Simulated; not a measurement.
# GaFe3, r2SCAN: a self-consistent calculation at fixed positions

Program: an electronic-structure code (development build), plane waves with its own PAW datasets. The cell is strained, with displaced atoms. It was generated, and needn't be a real material.

## Input

Lengths are in Å, energies in eV and positions fractional. Keys for the starting density, mixing and convergence are left out.

```yaml
crystal:
  lattice:
    - [3.626916, 0.003895, 0.002289]
    - [0.003895, 3.620714, 0.007603]
    - [0.002289, 0.007603, 3.617301]
  atoms:
    - { symbol: Ga, position: [0.022157, 0.994632, 0.033654] }
    - { symbol: Fe, position: [0.046694, 0.506325, 0.507512] }
    - { symbol: Fe, position: [0.50485, 0.983898, 0.493148] }
    - { symbol: Fe, position: [0.494495, 0.504347, 0.946516] }
kpoints:
  mp_grid: { grid: [5, 5, 5], shift: [0.0, 0.5, 0.5] }
magnetization:
  spin_polarized: false
scf:
  occupations: { method: fermi_dirac, width: 0.1218 }
  lower_state_search: "off"
hamiltonian:
  pseudopotentials: { kind: paw }
  xc: r2scan
basis:
  ecutwfc: 500
```

## Result

- Free energy: -17245.1399 eV per cell, -4311.2850 eV per atom (its zero depends on the PAW datasets)
- Energy extrapolated to zero smearing: -17244.9138 eV per cell
- Valence electrons: 61
- k-points at the start of the run: 63
- Spin: not polarised

Electrons near each atom are the smooth valence density's integral over a sphere (radii in Å: Ga 1.40, Fe 1.40). The spheres may overlap, only waves up to 11 Å⁻¹ are summed, and the values aren't ionic charges.

| Atom | Electrons |
|---|---|
| Ga 1 | 12.55 |
| Fe 2 | 16.08 |
| Fe 3 | 16.05 |
| Fe 4 | 16.04 |

Long-wave Fourier components of the smooth valence density, as its integral over the cell times exp(-iG·r), in electrons:

| h k l | d, Å | Re | Im |
|---|---|---|---|
| 1 0 0 | 3.627 | -3.26 | -5.12 |
| 0 1 0 | 3.621 | -2.68 | 2.47 |
| 0 0 1 | 3.617 | -3.54 | 2.10 |
| 1 1 0 | 2.565 | -1.50 | 1.87 |
| 0 1 1 | 2.564 | -1.61 | -7.04 |
| 1 0 1 | 2.563 | -1.25 | -3.02 |
| 1 -1 0 | 2.560 | -1.77 | 3.19 |
| 1 0 -1 | 2.560 | -1.31 | 5.46 |
| 0 1 -1 | 2.554 | -1.59 | 5.18 |
| 1 1 1 | 2.096 | 31.8 | -1.55 |
| 1 -1 -1 | 2.091 | 32.7 | -5.37 |
| 1 1 -1 | 2.089 | 32.4 | -4.26 |
| 1 -1 1 | 2.087 | 31.6 | -2.65 |
| 2 0 0 | 1.813 | 27.5 | -5.89 |

This state isn't known to be the ground state.
